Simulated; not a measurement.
# Co6MgSi4, PBE: a self-consistent calculation at fixed positions

Program: an electronic-structure code (development build), plane waves with its own PAW datasets. The cell is a known structure type with other elements put in, then strained and with its atoms displaced. It was generated, and needn't be a real material.

## Input

Lengths are in Å, energies in eV and positions fractional. Keys for the starting density, mixing and convergence are left out.

```yaml
crystal:
  lattice:
    - [3.067265, 5.634436, -0.098975]
    - [-3.305779, 5.772142, 0.040009]
    - [-0.07108, -0.017411, 3.376815]
  atoms:
    - { symbol: Co, position: [0.540475, 0.945106, 0.993346] }
    - { symbol: Co, position: [0.935768, 0.534022, 0.964196] }
    - { symbol: Co, position: [0.564725, 0.530644, 0.076258] }
    - { symbol: Co, position: [0.16416, 0.616172, 0.508574] }
    - { symbol: Co, position: [0.623118, 0.156296, 0.514995] }
    - { symbol: Co, position: [0.170275, 0.212312, 0.466735] }
    - { symbol: Mg, position: [0.965014, 0.999782, 0.900162] }
    - { symbol: Si, position: [0.812895, 0.35985, 0.507537] }
    - { symbol: Si, position: [0.34522, 0.816906, 0.514513] }
    - { symbol: Si, position: [0.823745, 0.822285, 0.480402] }
    - { symbol: Si, position: [0.319693, 0.328445, 0.970208] }
kpoints:
  mp_grid: { grid: [4, 3, 5], shift: [0.0, 0.0, 0.5] }
magnetization:
  spin_polarized: false
scf:
  occupations: { method: fermi_dirac }
  lower_state_search: "off"
hamiltonian:
  pseudopotentials: { kind: paw }
  xc: pbe
basis:
  ecutwfc: 420
```

## Result

- Free energy: -35223.4469 eV per cell, -3202.1315 eV per atom (its zero depends on the PAW datasets)
- Energy extrapolated to zero smearing: -35223.3063 eV per cell
- Valence electrons: 128
- k-points at the start of the run: 31
- Spin: not polarised

Electrons near each atom are the smooth valence density's integral over a sphere (radii in Å: Co 1.39, Mg 1.40, Si 1.40). The spheres may overlap, only waves up to 11 Å⁻¹ are summed, and the values aren't ionic charges.

| Atom | Electrons |
|---|---|
| Co 1 | 17.39 |
| Co 2 | 17.52 |
| Co 3 | 17.29 |
| Co 4 | 17.66 |
| Co 5 | 17.66 |
| Co 6 | 17.57 |
| Mg 7 | 9.62 |
| Si 8 | 4.83 |
| Si 9 | 3.89 |
| Si 10 | 5.44 |
| Si 11 | 4.50 |

Long-wave Fourier components of the smooth valence density, as its integral over the cell times exp(-iG·r), in electrons:

| h k l | d, Å | Re | Im |
|---|---|---|---|
| 1 1 0 | 5.699 | -15.6 | 8.55 |
| 0 1 0 | 5.661 | -6.98 | -5.67 |
| 1 0 0 | 5.458 | -2.41 | 2.26 |
| 0 0 1 | 3.374 | 1.45 | 1.34 |
| 1 2 0 | 3.326 | -10.3 | 10.4 |
| 2 1 0 | 3.203 | -9.12 | 6.23 |
| 1 -1 0 | 3.182 | -14.1 | 3.14 |
| 0 1 1 | 2.941 | -8.06 | 27.9 |
| 1 0 -1 | 2.926 | -7.72 | 14.7 |
| 1 1 -1 | 2.919 | 0.77 | -21.2 |
| 1 1 1 | 2.889 | -13.5 | -24.5 |
| 0 1 -1 | 2.858 | -5.06 | 13.7 |
| 2 2 0 | 2.849 | 10.9 | 16.1 |
| 0 2 0 | 2.830 | 22.8 | -27.9 |

This state isn't known to be the ground state.
